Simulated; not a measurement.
# S2O4Br2Sr2, PBE: a self-consistent calculation at fixed positions

Program: an electronic-structure code (development build), plane waves with its own PAW datasets. The cell is a known structure type with other elements put in, at an estimated volume. It was generated, and needn't be a real material.

## Input

Lengths are in Å, energies in eV and positions fractional. Keys for the starting density, mixing and convergence are left out.

```yaml
crystal:
  lattice:
    - [5.566782, 0.0, 0.0]
    - [2.783391, -6.189034, 0.0]
    - [0.0, 0.0, -5.449416]
  atoms:
    - { symbol: S, position: [0.0796, 0.8408, 0.75] }
    - { symbol: S, position: [0.9204, 0.1592, 0.25] }
    - { symbol: O, position: [0.247, 0.0, 0.0] }
    - { symbol: O, position: [0.753, 0.0, 0.5] }
    - { symbol: O, position: [0.753, 0.0, 0.0] }
    - { symbol: O, position: [0.247, 0.0, 0.5] }
    - { symbol: Br, position: [0.7456, 0.5088, 0.75] }
    - { symbol: Br, position: [0.2544, 0.4912, 0.25] }
    - { symbol: Sr, position: [0.3943, 0.2114, 0.75] }
    - { symbol: Sr, position: [0.6057, 0.7886, 0.25] }
kpoints:
  mp_grid: { grid: [4, 3, 4], shift: [0.0, 0.0, 0.5] }
magnetization:
  spin_polarized: false
scf:
  occupations: { method: fermi_dirac }
  lower_state_search: "off"
hamiltonian:
  pseudopotentials: { kind: paw }
  xc: pbe
basis:
  ecutwfc: 420
```

## Result

- Free energy: -16727.6181 eV per cell, -1672.7618 eV per atom (its zero depends on the PAW datasets)
- Energy extrapolated to zero smearing: -16727.5205 eV per cell
- Valence electrons: 70
- k-points at the start of the run: 14
- Spin: not polarised

Electrons near each atom are the smooth valence density's integral over a sphere (radii in Å: S 1.32, O 0.95, Br 1.40, Sr 1.40). The spheres may overlap, only waves up to 11 Å⁻¹ are summed, and the values aren't ionic charges.

| Atom | Electrons |
|---|---|
| S 1 | 4.80 |
| S 2 | 4.80 |
| O 3 | 5.49 |
| O 4 | 5.49 |
| O 5 | 5.49 |
| O 6 | 5.49 |
| Br 7 | 6.08 |
| Br 8 | 6.08 |
| Sr 9 | 8.20 |
| Sr 10 | 8.20 |

Long-wave Fourier components of the smooth valence density, as its integral over the cell times exp(-iG·r), in electrons:

| h k l | d, Å | Re | Im |
|---|---|---|---|
| 0 1 0 | 6.189 | 20.0 | 0.00 |
| 1 0 0 | 5.077 | -3.84 | 0.00 |
| 1 1 0 | 5.077 | -3.84 | 0.00 |
| 0 1 1 | 4.090 | 5.76 | 0.00 |
| 0 1 -1 | 4.090 | -5.76 | 0.00 |
| 1 0 1 | 3.715 | 2.29 | 0.00 |
| 1 0 -1 | 3.715 | -2.29 | 0.00 |
| 1 1 1 | 3.715 | -2.29 | 0.00 |
| 1 1 -1 | 3.715 | 2.29 | 0.00 |
| 1 2 0 | 3.315 | 5.49 | 0.00 |
| 1 -1 0 | 3.315 | 5.49 | 0.00 |
| 0 2 0 | 3.095 | 13.4 | 0.00 |
| 1 2 1 | 2.832 | -17.3 | 0.00 |
| 1 2 -1 | 2.832 | 17.3 | 0.00 |

This state isn't known to be the ground state.
